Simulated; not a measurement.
# SrZrO3, LC-ωPBE: a self-consistent calculation at fixed positions

Program: an electronic-structure code (development build), plane waves with its own PAW datasets. The cell is strained, with displaced atoms. It was generated, and needn't be a real material.

## Input

Lengths are in Å, energies in eV and positions fractional. Keys for the starting density, mixing and convergence are left out.

```yaml
crystal:
  lattice:
    - [4.134107, 0.026489, 0.036445]
    - [0.026489, 4.091589, -0.036932]
    - [0.036445, -0.036932, 4.180483]
  atoms:
    - { symbol: Sr, position: [0.953, 0.080693, 0.985325] }
    - { symbol: Zr, position: [0.506659, 0.565555, 0.406834] }
    - { symbol: O, position: [0.497239, 0.538485, 0.945318] }
    - { symbol: O, position: [0.045045, 0.535125, 0.454633] }
    - { symbol: O, position: [0.475581, 0.004605, 0.467091] }
kpoints:
  mp_grid: { grid: [3, 3, 3], shift: [0, 0, 0] }
magnetization:
  spin_polarized: false
scf:
  occupations: { method: fermi_dirac }
hamiltonian:
  pseudopotentials: { kind: paw }
  xc: lc_wpbe
basis:
  ecutwfc: 420
```

## Result

The hybrid ran on the mesh above. Its free energy and density were then corrected to a 4×5×4 mesh, by adding the change that a PBE run showed between the two meshes.

- Free energy: -9441.0537 eV per cell, -1888.2107 eV per atom (its zero depends on the PAW datasets)
- Valence electrons: 40
- k-points at the start of the run: 14
- Spin: not polarised

Electrons near each atom are the smooth valence density's integral over a sphere (radii in Å: Sr 1.40, Zr 1.40, O 0.95). The spheres may overlap, only waves up to 11 Å⁻¹ are summed, and the values aren't ionic charges.

| Atom | Electrons |
|---|---|
| Sr 1 | 7.94 |
| Zr 2 | 11.01 |
| O 3 | 5.80 |
| O 4 | 5.81 |
| O 5 | 5.86 |

Long-wave Fourier components of the smooth valence density, as its integral over the cell times exp(-iG·r), in electrons:

| h k l | d, Å | Re | Im |
|---|---|---|---|
| 0 0 1 | 4.179 | -5.62 | -4.58 |
| 1 0 0 | 4.133 | -7.30 | -0.27 |
| 0 1 0 | 4.091 | -6.75 | 2.38 |
| 1 0 1 | 2.965 | 4.55 | 4.73 |
| 0 1 -1 | 2.950 | 2.58 | -6.04 |
| 1 1 0 | 2.927 | 5.42 | -2.83 |
| 1 0 -1 | 2.913 | 5.35 | 1.22 |
| 0 1 1 | 2.897 | 5.16 | -1.78 |
| 1 -1 0 | 2.889 | 3.72 | 5.85 |
| 1 -1 1 | 2.405 | 10.0 | 3.47 |
| 1 1 -1 | 2.398 | 10.8 | -2.28 |
| 1 1 1 | 2.397 | 10.1 | -0.12 |
| 1 -1 -1 | 2.349 | 9.28 | 1.33 |
| 0 0 2 | 2.090 | 12.2 | 8.82 |

This state isn't known to be the ground state.
